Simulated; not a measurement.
# Cs4Si2As4, PBE: a self-consistent calculation at fixed positions

Program: an electronic-structure code (development build), plane waves with its own PAW datasets. The cell is strained, with displaced atoms. It was generated, and needn't be a real material.

## Input

Lengths are in Å, energies in eV and positions fractional. Keys for the starting density, mixing and convergence are left out.

```yaml
crystal:
  lattice:
    - [0.097025, -0.139267, 6.238488]
    - [7.324711, -3.761171, 3.310363]
    - [7.308443, 3.915036, -3.09236]
  atoms:
    - { symbol: Cs, position: [0.320717, 0.022625, 0.68247] }
    - { symbol: Cs, position: [0.654752, 0.988733, 0.309756] }
    - { symbol: Cs, position: [0.177008, 0.675425, 0.018004] }
    - { symbol: Cs, position: [0.836159, 0.302386, 0.978171] }
    - { symbol: Si, position: [0.251399, 0.49736, 0.496536] }
    - { symbol: Si, position: [0.773057, 0.484256, 0.517723] }
    - { symbol: As, position: [0.316675, 0.746302, 0.43459] }
    - { symbol: As, position: [0.676241, 0.234097, 0.591078] }
    - { symbol: As, position: [0.131329, 0.452652, 0.737066] }
    - { symbol: As, position: [0.843438, 0.553792, 0.243926] }
kpoints:
  mp_grid: { grid: [4, 3, 3], shift: [0.0, 0.0, 0.0] }
magnetization:
  spin_polarized: false
scf:
  occupations: { method: fermi_dirac }
  lower_state_search: "off"
hamiltonian:
  pseudopotentials: { kind: paw }
  xc: pbe
basis:
  ecutwfc: 420
```

## Result

- Free energy: -43383.4248 eV per cell, -4338.3425 eV per atom (its zero depends on the PAW datasets)
- Energy extrapolated to zero smearing: -43383.4240 eV per cell
- Valence electrons: 104
- k-points at the start of the run: 19
- Spin: not polarised

Electrons near each atom are the smooth valence density's integral over a sphere (radii in Å: Cs 1.40, Si 1.40, As 1.40). The spheres may overlap, only waves up to 11 Å⁻¹ are summed, and the values aren't ionic charges.

| Atom | Electrons |
|---|---|
| Cs 1 | 6.71 |
| Cs 2 | 6.70 |
| Cs 3 | 6.70 |
| Cs 4 | 6.70 |
| Si 5 | 3.55 |
| Si 6 | 3.49 |
| As 7 | 14.19 |
| As 8 | 14.21 |
| As 9 | 14.26 |
| As 10 | 14.09 |

Long-wave Fourier components of the smooth valence density, as its integral over the cell times exp(-iG·r), in electrons:

| h k l | d, Å | Re | Im |
|---|---|---|---|
| 0 1 1 | 7.313 | 20.0 | -0.03 |
| 0 0 1 | 6.756 | -22.7 | 2.22 |
| 0 1 0 | 6.635 | -22.8 | -0.62 |
| 1 1 0 | 5.798 | 1.74 | 0.56 |
| 1 0 -1 | 5.670 | -0.25 | 1.01 |
| 1 1 -1 | 4.910 | 0.22 | -2.40 |
| 1 0 0 | 4.699 | 4.94 | 0.35 |
| 0 1 2 | 4.135 | -9.55 | 4.05 |
| 1 2 0 | 4.095 | 19.3 | 1.70 |
| 1 0 -2 | 4.057 | -21.9 | -3.91 |
| 0 2 1 | 4.051 | -5.45 | -0.61 |
| 1 1 1 | 4.022 | -20.4 | -0.75 |
| 1 2 1 | 3.899 | 5.20 | -0.11 |
| 1 -1 -1 | 3.888 | 22.2 | 2.03 |

This state isn't known to be the ground state.
